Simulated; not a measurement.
# Mo2O8Cl2Fe2, r2SCAN: a self-consistent calculation at fixed positions

Program: an electronic-structure code (development build), plane waves with its own PAW datasets. The cell matches entry 1530888 of the Crystallography Open Database, at 0.973 times its volume per atom.

## Input

Lengths are in Å, energies in eV and positions fractional. Keys for the starting density, mixing and convergence are left out.

```yaml
crystal:
  lattice:
    - [6.623093, 0.0, 0.0]
    - [0.0, 6.623093, 0.0]
    - [0.0, 0.0, 5.041651]
  atoms:
    - { symbol: Mo, position: [0.75, 0.25, 0.0] }
    - { symbol: Mo, position: [0.25, 0.75, 0.0] }
    - { symbol: O, position: [0.25, 0.9608, 0.2067] }
    - { symbol: O, position: [0.5392, 0.25, 0.2067] }
    - { symbol: O, position: [0.25, 0.5392, 0.2067] }
    - { symbol: O, position: [0.9608, 0.25, 0.2067] }
    - { symbol: O, position: [0.75, 0.0392, 0.7933] }
    - { symbol: O, position: [0.0392, 0.75, 0.7933] }
    - { symbol: O, position: [0.75, 0.4608, 0.7933] }
    - { symbol: O, position: [0.4608, 0.75, 0.7933] }
    - { symbol: Cl, position: [0.25, 0.25, 0.7091] }
    - { symbol: Cl, position: [0.75, 0.75, 0.2909] }
    - { symbol: Fe, position: [0.25, 0.25, 0.2704] }
    - { symbol: Fe, position: [0.75, 0.75, 0.7296] }
kpoints:
  mp_grid: { grid: [3, 3, 4], shift: [0.5, 0.5, 0.0] }
magnetization:
  spin_polarized: false
scf:
  occupations: { method: fermi_dirac }
  lower_state_search: "off"
hamiltonian:
  pseudopotentials: { kind: paw }
  xc: r2scan
basis:
  ecutwfc: 500
```

## Result

- Free energy: -25622.4625 eV per cell, -1830.1759 eV per atom (its zero depends on the PAW datasets)
- Energy extrapolated to zero smearing: -25622.2530 eV per cell
- Valence electrons: 122
- k-points at the start of the run: 9
- Spin: not polarised

Electrons near each atom are the smooth valence density's integral over a sphere (radii in Å: Mo 1.40, O 0.95, Cl 1.28, Fe 1.40). The spheres may overlap, only waves up to 11 Å⁻¹ are summed, and the values aren't ionic charges.

| Atom | Electrons |
|---|---|
| Mo 1 | 14.63 |
| Mo 2 | 14.63 |
| O 3 | 5.79 |
| O 4 | 5.79 |
| O 5 | 5.79 |
| O 6 | 5.79 |
| O 7 | 5.79 |
| O 8 | 5.79 |
| O 9 | 5.79 |
| O 10 | 5.79 |
| Cl 11 | 6.22 |
| Cl 12 | 6.22 |
| Fe 13 | 16.04 |
| Fe 14 | 16.04 |

Long-wave Fourier components of the smooth valence density, as its integral over the cell times exp(-iG·r), in electrons:

| h k l | d, Å | Re | Im |
|---|---|---|---|
| 0 0 1 | 5.042 | 26.6 | 0.00 |
| 1 1 0 | 4.683 | -6.28 | 0.00 |
| 1 -1 0 | 4.683 | 6.28 | 0.00 |
| 0 1 1 | 4.012 | -31.0 | 0.00 |
| 0 1 -1 | 4.012 | 31.0 | 0.00 |
| 1 0 1 | 4.012 | -31.0 | 0.00 |
| 1 0 -1 | 4.012 | 31.0 | 0.00 |
| 1 1 1 | 3.431 | 24.6 | 0.00 |
| 1 1 -1 | 3.431 | 24.6 | 0.00 |
| 1 -1 1 | 3.431 | -24.6 | 0.00 |
| 1 -1 -1 | 3.431 | -24.6 | 0.00 |
| 0 2 0 | 3.312 | -49.9 | 0.00 |
| 2 0 0 | 3.312 | -49.9 | 0.00 |
| 0 2 1 | 2.768 | -9.84 | 0.00 |

This state isn't known to be the ground state.
